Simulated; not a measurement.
# Zr, PBE: a self-consistent calculation at fixed positions

Program: an electronic-structure code (development build), plane waves with its own PAW datasets. The system is an isolated atom, molecule or cluster in a periodic box.

## Input

Lengths are in Å, energies in eV and positions fractional. Keys for the starting density, mixing and convergence are left out.

```yaml
crystal:
  lattice:
    - [11.404637, 0.0, 0.0]
    - [0.0, 10.774317, 0.0]
    - [0.0, 0.0, 11.401545]
  atoms:
    - { symbol: Zr, position: [0.5, 0.5, 0.5], spin: 2.0 }
kpoints:
  mp_grid: { grid: [1, 1, 1], shift: [0.0, 0.0, 0.0] }
magnetization:
  spin_polarized: true
scf:
  occupations: { method: fermi_dirac }
hamiltonian:
  pseudopotentials: { kind: paw }
  xc: pbe
basis:
  ecutwfc: 420
```

## Result

- Free energy: -4177.6710 eV per cell, -4177.6710 eV per atom (its zero depends on the PAW datasets)
- Energy extrapolated to zero smearing: -4177.5929 eV per cell
- Valence electrons: 12
- k-points at the start of the run: 1 (the crystal's symmetry wasn't imposed)
- Spin: collinear
- Total spin moment of the cell: about 3.6 μB

Electrons near each atom are the smooth valence density's integral over a sphere (radii in Å: Zr 1.40). The spheres may overlap, only waves up to 11 Å⁻¹ are summed, and the values aren't ionic charges. The spin moments are the program's own, from other spheres that don't overlap.

| Atom | Electrons | Spin moment, μB |
|---|---|---|
| Zr 1 | 9.92 | 3.57 |

Long-wave Fourier components of the smooth valence density, as its integral over the cell times exp(-iG·r), in electrons:

| h k l | d, Å | Re | Im |
|---|---|---|---|
| 1 0 0 | 11.405 | -11.2 | 0.00 |
| 0 0 1 | 11.402 | -11.2 | 0.00 |
| 0 1 0 | 10.774 | -11.2 | 0.00 |
| 1 0 1 | 8.063 | 10.6 | 0.00 |
| 1 0 -1 | 8.063 | 10.6 | 0.00 |
| 1 1 0 | 7.832 | 10.5 | 0.00 |
| 1 -1 0 | 7.832 | 10.5 | 0.00 |
| 0 1 1 | 7.831 | 10.5 | 0.00 |
| 0 1 -1 | 7.831 | 10.5 | 0.00 |
| 1 1 1 | 6.456 | -9.91 | 0.00 |
| 1 1 -1 | 6.456 | -9.91 | 0.00 |
| 1 -1 1 | 6.456 | -9.93 | 0.00 |
| 1 -1 -1 | 6.456 | -9.93 | 0.00 |
| 2 0 0 | 5.702 | 9.49 | 0.00 |

This state isn't known to be the ground state.
